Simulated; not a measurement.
# Sr2Cl2Zn2C2, BLYP: a self-consistent calculation at fixed positions

Program: an electronic-structure code (development build), plane waves with its own PAW datasets. The cell is a known structure type with other elements put in, at an estimated volume. It was generated, and needn't be a real material.

## Input

Lengths are in Å, energies in eV and positions fractional. Keys for the starting density, mixing and convergence are left out.

```yaml
crystal:
  lattice:
    - [4.114752, 0.0, 0.0]
    - [0.0, 4.114752, 0.0]
    - [0.0, 0.0, 9.197379]
  atoms:
    - { symbol: Sr, position: [0.25, 0.25, 0.3424] }
    - { symbol: Sr, position: [0.75, 0.75, 0.6576] }
    - { symbol: Cl, position: [0.25, 0.75, 0.5] }
    - { symbol: Cl, position: [0.75, 0.25, 0.5] }
    - { symbol: Zn, position: [0.25, 0.75, 0.0] }
    - { symbol: Zn, position: [0.75, 0.25, 0.0] }
    - { symbol: C, position: [0.75, 0.75, 0.1642] }
    - { symbol: C, position: [0.25, 0.25, 0.8358] }
kpoints:
  mp_grid: { grid: [5, 5, 2], shift: [0.0, 0.0, 0.5] }
magnetization:
  spin_polarized: false
scf:
  occupations: { method: fermi_dirac }
  lower_state_search: "off"
hamiltonian:
  pseudopotentials: { kind: paw }
  xc: blyp
basis:
  ecutwfc: 420
```

## Result

- Free energy: -16440.1946 eV per cell, -2055.0243 eV per atom (its zero depends on the PAW datasets)
- Energy extrapolated to zero smearing: -16440.1082 eV per cell
- Valence electrons: 66
- k-points at the start of the run: 6
- Spin: not polarised

Electrons near each atom are the smooth valence density's integral over a sphere (radii in Å: Sr 1.40, Cl 1.28, Zn 1.40, C 1.06). The spheres may overlap, only waves up to 11 Å⁻¹ are summed, and the values aren't ionic charges.

| Atom | Electrons |
|---|---|
| Sr 1 | 8.31 |
| Sr 2 | 8.31 |
| Cl 3 | 6.58 |
| Cl 4 | 6.58 |
| Zn 5 | 10.98 |
| Zn 6 | 10.98 |
| C 7 | 3.19 |
| C 8 | 3.19 |

Long-wave Fourier components of the smooth valence density, as its integral over the cell times exp(-iG·r), in electrons:

| h k l | d, Å | Re | Im |
|---|---|---|---|
| 0 0 1 | 9.197 | 4.01 | 0.00 |
| 0 0 2 | 4.599 | 22.1 | 0.00 |
| 0 1 1 | 3.756 | -4.74 | 0.00 |
| 0 1 -1 | 3.756 | 4.74 | 0.00 |
| 1 0 1 | 3.756 | -4.74 | 0.00 |
| 1 0 -1 | 3.756 | 4.74 | 0.00 |
| 0 1 2 | 3.066 | 13.0 | 0.00 |
| 0 1 -2 | 3.066 | -13.0 | 0.00 |
| 1 0 2 | 3.066 | 13.0 | 0.00 |
| 1 0 -2 | 3.066 | -13.0 | 0.00 |
| 0 0 3 | 3.066 | 14.3 | 0.00 |
| 1 1 0 | 2.910 | 10.0 | 0.00 |
| 1 -1 0 | 2.910 | -10.0 | 0.00 |
| 1 1 1 | 2.774 | 12.2 | 0.00 |

This state isn't known to be the ground state.
